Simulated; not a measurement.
# Yb2Zn2Sn2, PBE: a self-consistent calculation at fixed positions

Program: an electronic-structure code (development build), plane waves with its own PAW datasets. The cell is strained, with displaced atoms. It was generated, and needn't be a real material.

## Input

Lengths are in Å, energies in eV and positions fractional. Keys for the starting density, mixing and convergence are left out.

```yaml
crystal:
  lattice:
    - [2.349099, 4.006452, -0.000974]
    - [-2.302699, 3.979662, 0.010696]
    - [-0.018766, 0.009027, 7.616116]
  atoms:
    - { symbol: Yb, position: [0.020298, 0.978499, 0.231047] }
    - { symbol: Yb, position: [0.999064, 0.009537, 0.766645] }
    - { symbol: Zn, position: [0.324375, 0.305592, 0.066061] }
    - { symbol: Zn, position: [0.671314, 0.645561, 0.559446] }
    - { symbol: Sn, position: [0.343375, 0.351622, 0.452877] }
    - { symbol: Sn, position: [0.638016, 0.667656, 0.978099] }
kpoints:
  mp_grid: { grid: [5, 5, 3], shift: [0.0, 0.0, 0.0] }
magnetization:
  spin_polarized: false
scf:
  occupations: { method: fermi_dirac }
  lower_state_search: "off"
hamiltonian:
  pseudopotentials: { kind: paw }
  xc: pbe
basis:
  ecutwfc: 420
```

## Result

- Free energy: -46279.2501 eV per cell, -7713.2084 eV per atom (its zero depends on the PAW datasets)
- Energy extrapolated to zero smearing: -46279.1667 eV per cell
- Valence electrons: 100
- k-points at the start of the run: 38
- Spin: not polarised

Electrons near each atom are the smooth valence density's integral over a sphere (radii in Å: Yb 1.40, Zn 1.40, Sn 1.40). The spheres may overlap, only waves up to 11 Å⁻¹ are summed, and the values aren't ionic charges.

| Atom | Electrons |
|---|---|
| Yb 1 | 22.09 |
| Yb 2 | 22.04 |
| Zn 3 | 11.34 |
| Zn 4 | 11.22 |
| Sn 5 | 12.35 |
| Sn 6 | 12.41 |

Long-wave Fourier components of the smooth valence density, as its integral over the cell times exp(-iG·r), in electrons:

| h k l | d, Å | Re | Im |
|---|---|---|---|
| 0 0 1 | 7.616 | 5.22 | -2.37 |
| 1 0 0 | 4.040 | 16.7 | -3.15 |
| 0 1 0 | 3.999 | 17.4 | 0.68 |
| 1 1 0 | 3.993 | 20.4 | -2.67 |
| 0 0 2 | 3.808 | -5.26 | -5.85 |
| 1 0 -1 | 3.573 | 15.2 | -1.71 |
| 1 0 1 | 3.564 | -8.69 | 0.11 |
| 0 1 1 | 3.549 | 1.12 | 1.07 |
| 1 1 1 | 3.540 | 12.3 | -1.59 |
| 0 1 -1 | 3.533 | 13.0 | 0.33 |
| 1 1 -1 | 3.533 | -9.01 | -4.89 |
| 1 0 -2 | 2.775 | -44.8 | 1.35 |
| 1 0 2 | 2.767 | -42.8 | 3.68 |
| 0 1 2 | 2.765 | -42.0 | 1.12 |

This state isn't known to be the ground state.
